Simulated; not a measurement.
# HfC, a composed functional: a self-consistent calculation at fixed positions

Program: an electronic-structure code (development build), plane waves with its own PAW datasets. The cell is a known structure type with other elements put in, at an estimated volume. It was generated, and needn't be a real material.

## Input

Lengths are in Å, energies in eV and positions fractional. Keys for the starting density, mixing and convergence are left out.

```yaml
crystal:
  lattice:
    - [0.0, 2.324638, 2.324638]
    - [2.324638, 0.0, 2.324638]
    - [2.324638, 2.324638, 0.0]
  atoms:
    - { symbol: Hf, position: [0.0, 0.0, 0.0] }
    - { symbol: C, position: [0.5, 0.5, 0.5] }
kpoints:
  mp_grid: { grid: [7, 7, 7], shift: [0.0, 0.0, 0.0] }
magnetization:
  spin_polarized: false
scf:
  occupations: { method: tetrahedron }
  lower_state_search: "off"
hamiltonian:
  pseudopotentials: { kind: paw }
  xc: { exchange: r2scan, correlation: pbe }
basis:
  ecutwfc: 500
```

## Result

- Free energy: -15985.0285 eV per cell, -7992.5143 eV per atom (its zero depends on the PAW datasets)
- Valence electrons: 30
- k-points at the start of the run: 20
- Spin: not polarised

Electrons near each atom are the smooth valence density's integral over a sphere (radii in Å: Hf 1.40, C 1.06). The spheres may overlap, only waves up to 11 Å⁻¹ are summed, and the values aren't ionic charges.

| Atom | Electrons |
|---|---|
| Hf 1 | 24.21 |
| C 2 | 3.95 |

Long-wave Fourier components of the smooth valence density, as its integral over the cell times exp(-iG·r), in electrons:

| h k l | d, Å | Re | Im |
|---|---|---|---|
| 0 0 1 | 2.684 | 13.9 | 0.00 |
| 0 1 0 | 2.684 | 13.9 | 0.00 |
| 1 0 0 | 2.684 | 13.9 | 0.00 |
| 1 1 1 | 2.684 | 13.9 | 0.00 |
| 0 1 1 | 2.325 | 16.0 | 0.00 |
| 1 0 1 | 2.325 | 16.0 | 0.00 |
| 1 1 0 | 2.325 | 16.0 | 0.00 |
| 0 1 -1 | 1.644 | 9.85 | 0.00 |
| 1 0 -1 | 1.644 | 9.85 | 0.00 |
| 1 1 2 | 1.644 | 9.85 | 0.00 |
| 1 -1 0 | 1.644 | 9.85 | 0.00 |
| 1 2 1 | 1.644 | 9.85 | 0.00 |
| 2 1 1 | 1.644 | 9.85 | 0.00 |
| 0 1 2 | 1.402 | 6.57 | 0.00 |

This state isn't known to be the ground state.
